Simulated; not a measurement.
# F3BeK, r2SCAN: a self-consistent calculation at fixed positions

Program: an electronic-structure code (development build), plane waves with its own PAW datasets. The cell is a crystal's, with a point defect. It was generated, and needn't be a real material.

## Input

Lengths are in Å, energies in eV and positions fractional. Keys for the starting density, mixing and convergence are left out.

```yaml
crystal:
  lattice:
    - [3.903945, 0.114501, -0.059072]
    - [0.114501, 4.214634, -0.138328]
    - [-0.059072, -0.138328, 3.954934]
  atoms:
    - { symbol: F, position: [0.521487, 0.531246, 0.508549] }
    - { symbol: Be, position: [0.536269, 0.499671, 0.022629] }
    - { symbol: F, position: [0.986956, 0.486951, 0.501453] }
    - { symbol: F, position: [0.49806, 0.975208, 0.519596] }
    - { symbol: K, position: [0.999548, 0.980309, 0.985373] }
kpoints:
  mp_grid: { grid: [5, 4, 5], shift: [0.0, 0.0, 0.0] }
magnetization:
  spin_polarized: false
scf:
  occupations: { method: methfessel_paxton, width: 0.024 }
  lower_state_search: "off"
hamiltonian:
  pseudopotentials: { kind: paw }
  xc: r2scan
basis:
  ecutwfc: 500
```

## Result

- Free energy: -4059.7726 eV per cell, -811.9545 eV per atom (its zero depends on the PAW datasets)
- Energy extrapolated to zero smearing: -4059.7727 eV per cell
- Valence electrons: 32
- k-points at the start of the run: 51
- Spin: not polarised

Electrons near each atom are the smooth valence density's integral over a sphere (radii in Å: F 0.96, Be 1.31, K 1.40). The spheres may overlap, only waves up to 11 Å⁻¹ are summed, and the values aren't ionic charges.

| Atom | Electrons |
|---|---|
| F 1 | 6.68 |
| Be 2 | 1.12 |
| F 3 | 6.64 |
| F 4 | 6.70 |
| K 5 | 7.89 |

Long-wave Fourier components of the smooth valence density, as its integral over the cell times exp(-iG·r), in electrons:

| h k l | d, Å | Re | Im |
|---|---|---|---|
| 0 1 0 | 4.202 | -0.36 | 2.40 |
| 0 0 1 | 3.947 | -11.9 | 1.63 |
| 1 0 0 | 3.898 | -0.53 | 1.36 |
| 0 1 -1 | 2.978 | 10.2 | -1.64 |
| 1 1 0 | 2.940 | -0.51 | -2.91 |
| 1 0 -1 | 2.812 | 9.77 | -0.55 |
| 0 1 1 | 2.786 | 9.36 | 0.00 |
| 1 -1 0 | 2.783 | -0.45 | 0.44 |
| 1 0 1 | 2.736 | 9.52 | -1.41 |
| 1 1 -1 | 2.437 | 8.90 | 3.61 |
| 1 -1 1 | 2.301 | 8.23 | -1.43 |
| 1 1 1 | 2.285 | 8.50 | 3.31 |
| 1 -1 -1 | 2.248 | 8.11 | -1.30 |
| 0 2 0 | 2.101 | 15.2 | 1.18 |

This state isn't known to be the ground state.
